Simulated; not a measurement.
# Hf2S8, LDA: a self-consistent calculation at fixed positions

Program: an electronic-structure code (development build), plane waves with its own PAW datasets. The cell is a known structure type with other elements put in, at an estimated volume. It was generated, and needn't be a real material.

## Input

Lengths are in Å, energies in eV and positions fractional. Keys for the starting density, mixing and convergence are left out.

```yaml
crystal:
  lattice:
    - [-3.863161, 3.863161, 3.49183]
    - [3.863161, -3.863161, 3.49183]
    - [3.863161, 3.863161, -3.49183]
  atoms:
    - { symbol: Hf, position: [0.125, 0.875, 0.25] }
    - { symbol: Hf, position: [0.875, 0.125, 0.75] }
    - { symbol: S, position: [0.354, 0.796, 0.558] }
    - { symbol: S, position: [0.796, 0.738, 0.442] }
    - { symbol: S, position: [0.738, 0.796, 0.942] }
    - { symbol: S, position: [0.796, 0.354, 0.058] }
    - { symbol: S, position: [0.646, 0.204, 0.442] }
    - { symbol: S, position: [0.204, 0.646, 0.942] }
    - { symbol: S, position: [0.262, 0.204, 0.058] }
    - { symbol: S, position: [0.204, 0.262, 0.558] }
kpoints:
  mp_grid: { grid: [4, 4, 4], shift: [0.5, 0.5, 0.5] }
magnetization:
  spin_polarized: false
scf:
  occupations: { method: fermi_dirac }
  lower_state_search: "off"
hamiltonian:
  pseudopotentials: { kind: paw }
  xc: lda
basis:
  ecutwfc: 420
```

## Result

- Free energy: -37912.8272 eV per cell, -3791.2827 eV per atom (its zero depends on the PAW datasets)
- Energy extrapolated to zero smearing: -37912.6721 eV per cell
- Valence electrons: 100
- k-points at the start of the run: 11
- Spin: not polarised

Electrons near each atom are the smooth valence density's integral over a sphere (radii in Å: Hf 1.40, S 1.32). The spheres may overlap, only waves up to 11 Å⁻¹ are summed, and the values aren't ionic charges.

| Atom | Electrons |
|---|---|
| Hf 1 | 24.24 |
| Hf 2 | 24.24 |
| S 3 | 5.11 |
| S 4 | 5.11 |
| S 5 | 5.11 |
| S 6 | 5.11 |
| S 7 | 5.11 |
| S 8 | 5.11 |
| S 9 | 5.11 |
| S 10 | 5.11 |

Long-wave Fourier components of the smooth valence density, as its integral over the cell times exp(-iG·r), in electrons:

| h k l | d, Å | Re | Im |
|---|---|---|---|
| 0 1 0 | 5.181 | 30.4 | 0.00 |
| 0 1 -1 | 5.181 | -30.4 | 0.00 |
| 1 0 0 | 5.181 | 30.4 | 0.00 |
| 1 0 -1 | 5.181 | 30.4 | 0.00 |
| 1 -1 -1 | 3.863 | 43.3 | 0.00 |
| 1 -1 1 | 3.863 | -43.3 | 0.00 |
| 0 1 1 | 3.097 | 19.1 | 0.00 |
| 0 1 -2 | 3.097 | -19.1 | 0.00 |
| 1 0 1 | 3.097 | -19.1 | 0.00 |
| 1 0 -2 | 3.097 | -19.1 | 0.00 |
| 1 -2 0 | 3.097 | -19.1 | 0.00 |
| 1 -2 1 | 3.097 | -19.1 | 0.00 |
| 2 -1 0 | 3.097 | -19.1 | 0.00 |
| 2 -1 -1 | 3.097 | 19.1 | 0.00 |

This state isn't known to be the ground state.
